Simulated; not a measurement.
# As8Y8, r2SCAN: a self-consistent calculation at fixed positions

Program: an electronic-structure code (development build), plane waves with its own PAW datasets. The cell is a slab in vacuum. It was generated, and needn't be a real material.

## Input

Lengths are in Å, energies in eV and positions fractional. Keys for the starting density, mixing and convergence are left out.

```yaml
crystal:
  lattice:
    - [4.256246, 0.0, 0.0]
    - [2.140906, -3.536799, 0.0]
    - [0.0, 0.0, 42.14240801]
  atoms:
    - { symbol: As, position: [0.757216, 0.772418, 0.23880265] }
    - { symbol: As, position: [0.07231, 0.091429, 0.32075061] }
    - { symbol: As, position: [0.377937, 0.357216, 0.39947154] }
    - { symbol: As, position: [0.623898, 0.773473, 0.49092903] }
    - { symbol: As, position: [0.024483, 0.011757, 0.55884274] }
    - { symbol: As, position: [0.359592, 0.415374, 0.63959684] }
    - { symbol: As, position: [0.601882, 0.770864, 0.72923935] }
    - { symbol: As, position: [0.911341, 0.006406, 0.79830294] }
    - { symbol: "Y", position: [0.091116, 0.064972, 0.20169707] }
    - { symbol: "Y", position: [0.329828, 0.426558, 0.28104351] }
    - { symbol: "Y", position: [0.713694, 0.725943, 0.36050434] }
    - { symbol: "Y", position: [0.057731, 0.030489, 0.44391977] }
    - { symbol: "Y", position: [0.334286, 0.460131, 0.5177324] }
    - { symbol: "Y", position: [0.581811, 0.783492, 0.59997684] }
    - { symbol: "Y", position: [0.983734, 0.100607, 0.67978606] }
    - { symbol: "Y", position: [0.173442, 0.440692, 0.76925965] }
kpoints:
  mp_grid: { grid: [5, 5, 1], shift: [0.0, 0.0, 0.0] }
magnetization:
  spin_polarized: false
scf:
  occupations: { method: fermi_dirac, width: 0.0142 }
  lower_state_search: "off"
hamiltonian:
  pseudopotentials: { kind: paw }
  xc: r2scan
efield:
  axis: 3
  dipole_correction: true
basis:
  ecutwfc: 500
```

## Result

- Free energy: -69814.3519 eV per cell, -4363.3970 eV per atom (its zero depends on the PAW datasets)
- Energy extrapolated to zero smearing: -69814.3480 eV per cell
- Valence electrons: 208
- k-points at the start of the run: 13
- Spin: not polarised

Electrons near each atom are the smooth valence density's integral over a sphere (radii in Å: As 1.40, Y 1.40). The spheres may overlap, only waves up to 11 Å⁻¹ are summed, and the values aren't ionic charges.

| Atom | Electrons |
|---|---|
| As 1 | 14.31 |
| As 2 | 14.31 |
| As 3 | 14.24 |
| As 4 | 14.44 |
| As 5 | 14.31 |
| As 6 | 14.31 |
| As 7 | 14.10 |
| As 8 | 14.15 |
| Y 9 | 8.72 |
| Y 10 | 8.82 |
| Y 11 | 8.80 |
| Y 12 | 8.70 |
| Y 13 | 9.06 |
| Y 14 | 8.83 |
| Y 15 | 8.70 |
| Y 16 | 9.09 |

Long-wave Fourier components of the smooth valence density, as its integral over the cell times exp(-iG·r), in electrons:

| h k l | d, Å | Re | Im |
|---|---|---|---|
| 0 0 1 | 42.142 | -92.6 | 2.95 |
| 0 0 2 | 21.071 | -39.1 | 2.54 |
| 0 0 3 | 14.047 | 2.95 | 1.10 |
| 0 0 4 | 10.536 | 29.5 | -10.6 |
| 0 0 5 | 8.428 | 14.0 | 4.90 |
| 0 0 6 | 7.024 | -6.25 | 2.32 |
| 0 0 7 | 6.020 | -27.5 | 3.99 |
| 0 0 8 | 5.268 | 5.97 | -5.93 |
| 0 0 9 | 4.683 | 7.58 | 4.05 |
| 0 0 10 | 4.214 | 12.6 | -9.52 |
| 0 0 11 | 3.831 | -8.74 | -2.52 |
| 1 1 0 | 3.653 | 0.66 | 0.86 |
| 1 0 0 | 3.641 | 5.98 | -3.80 |
| 1 1 1 | 3.639 | -8.69 | 12.4 |

This state isn't known to be the ground state.
